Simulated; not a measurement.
# YbMn2As2, PBE: a self-consistent calculation at fixed positions

Program: an electronic-structure code (development build), plane waves with its own PAW datasets. The cell is a known structure type with other elements put in, then strained and with its atoms displaced. It was generated, and needn't be a real material.

## Input

Lengths are in Å, energies in eV and positions fractional. Keys for the starting density, mixing and convergence are left out.

```yaml
crystal:
  lattice:
    - [4.552408, 0.007232, 0.002284]
    - [-2.269941, 3.858621, 0.04069]
    - [0.003758, 0.079463, 7.017222]
  atoms:
    - { symbol: Yb, position: [0.899383, 0.94339, 0.938415] }
    - { symbol: Mn, position: [0.314229, 0.793009, 0.624681] }
    - { symbol: Mn, position: [0.644267, 0.25386, 0.418027] }
    - { symbol: As, position: [0.329055, 0.609186, 0.269559] }
    - { symbol: As, position: [0.647895, 0.247743, 0.734257] }
kpoints:
  mp_grid: { grid: [5, 5, 3], shift: [0.0, 0.5, 0.5] }
magnetization:
  spin_polarized: false
scf:
  occupations: { method: fermi_dirac }
  lower_state_search: "off"
hamiltonian:
  pseudopotentials: { kind: paw }
  xc: pbe
basis:
  ecutwfc: 420
```

## Result

- Free energy: -31302.1574 eV per cell, -6260.4315 eV per atom (its zero depends on the PAW datasets)
- Energy extrapolated to zero smearing: -31301.9666 eV per cell
- Valence electrons: 84
- k-points at the start of the run: 38
- Spin: not polarised

Electrons near each atom are the smooth valence density's integral over a sphere (radii in Å: Yb 1.40, Mn 1.40, As 1.40). The spheres may overlap, only waves up to 11 Å⁻¹ are summed, and the values aren't ionic charges.

| Atom | Electrons |
|---|---|
| Yb 1 | 21.99 |
| Mn 2 | 14.83 |
| Mn 3 | 14.39 |
| As 4 | 13.87 |
| As 5 | 14.79 |

Long-wave Fourier components of the smooth valence density, as its integral over the cell times exp(-iG·r), in electrons:

| h k l | d, Å | Re | Im |
|---|---|---|---|
| 0 0 1 | 7.016 | -4.71 | 11.3 |
| 1 0 0 | 3.927 | -9.56 | 8.62 |
| 1 -1 0 | 3.916 | -14.7 | 3.76 |
| 0 1 0 | 3.861 | 11.7 | 1.84 |
| 0 0 2 | 3.508 | -2.93 | 11.3 |
| 1 0 1 | 3.445 | 13.0 | 13.9 |
| 1 -1 -1 | 3.435 | 21.5 | 13.0 |
| 0 1 1 | 3.415 | 16.5 | 25.1 |
| 1 0 -1 | 3.409 | 34.1 | 5.34 |
| 1 -1 1 | 3.405 | 42.6 | 4.95 |
| 0 1 -1 | 3.352 | 11.9 | -8.96 |
| 1 0 2 | 2.632 | -2.67 | 18.2 |
| 1 -1 -2 | 2.627 | 15.2 | -18.0 |
| 0 1 2 | 2.626 | 27.0 | 7.61 |

This state isn't known to be the ground state.
